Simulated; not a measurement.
# Ta2Rh6, a composed functional: a self-consistent calculation at fixed positions

Program: an electronic-structure code (development build), plane waves with its own PAW datasets. The cell is a known structure type with other elements put in, at an estimated volume. It was generated, and needn't be a real material.

## Input

Lengths are in Å, energies in eV and positions fractional. Keys for the starting density, mixing and convergence are left out.

```yaml
crystal:
  lattice:
    - [2.7615293, 4.78310517, 0.0]
    - [-2.7615293, 4.78310517, 0.0]
    - [0.0, 0.0, 4.4034656]
  atoms:
    - { symbol: Ta, position: [0.3333, 0.3334, 0.25] }
    - { symbol: Ta, position: [0.6666, 0.6667, 0.75] }
    - { symbol: Rh, position: [0.833, 0.833, 0.25] }
    - { symbol: Rh, position: [0.167, 0.666, 0.75] }
    - { symbol: Rh, position: [0.334, 0.833, 0.25] }
    - { symbol: Rh, position: [0.167, 0.167, 0.75] }
    - { symbol: Rh, position: [0.833, 0.334, 0.25] }
    - { symbol: Rh, position: [0.666, 0.167, 0.75] }
kpoints:
  mp_grid: { grid: [4, 4, 4], shift: [0.0, 0.0, 0.0] }
magnetization:
  spin_polarized: false
scf:
  occupations: { method: fermi_dirac }
  lower_state_search: "off"
hamiltonian:
  pseudopotentials: { kind: paw }
  xc: { exchange: { rpw86: 0.85, slater: 0.15 }, correlation: pbe }
basis:
  ecutwfc: 420
```

## Result

- Free energy: -58375.1731 eV per cell, -7296.8966 eV per atom (its zero depends on the PAW datasets)
- Energy extrapolated to zero smearing: -58375.0658 eV per cell
- Valence electrons: 128
- k-points at the start of the run: 21
- Spin: not polarised

Electrons near each atom are the smooth valence density's integral over a sphere (radii in Å: Ta 1.40, Rh 1.40). The spheres may overlap, only waves up to 11 Å⁻¹ are summed, and the values aren't ionic charges.

| Atom | Electrons |
|---|---|
| Ta 1 | 11.33 |
| Ta 2 | 11.33 |
| Rh 3 | 16.51 |
| Rh 4 | 16.51 |
| Rh 5 | 16.51 |
| Rh 6 | 16.51 |
| Rh 7 | 16.51 |
| Rh 8 | 16.51 |

Long-wave Fourier components of the smooth valence density, as the integral over the cell of the density times exp(-iG·r), in electrons:

| h k l | d, Å | Re | Im |
|---|---|---|---|
| 0 1 0 | 4.783 | 4.13 | 0.00 |
| 1 0 0 | 4.783 | 4.13 | 0.00 |
| 1 1 0 | 4.783 | 4.13 | 0.00 |
| 0 1 1 | 3.240 | 7.51 | 0.00 |
| 0 1 -1 | 3.240 | -7.51 | 0.00 |
| 1 0 1 | 3.240 | 7.51 | 0.00 |
| 1 0 -1 | 3.240 | -7.51 | 0.00 |
| 1 1 1 | 3.240 | -7.51 | 0.00 |
| 1 1 -1 | 3.240 | 7.51 | 0.00 |
| 1 -1 0 | 2.761 | -8.08 | 0.01 |
| 1 2 0 | 2.761 | -8.08 | 0.00 |
| 2 1 0 | 2.761 | -8.08 | 0.00 |
| 0 2 0 | 2.392 | -30.2 | 0.00 |
| 2 0 0 | 2.392 | -30.2 | 0.00 |

This state isn't known to be the ground state.
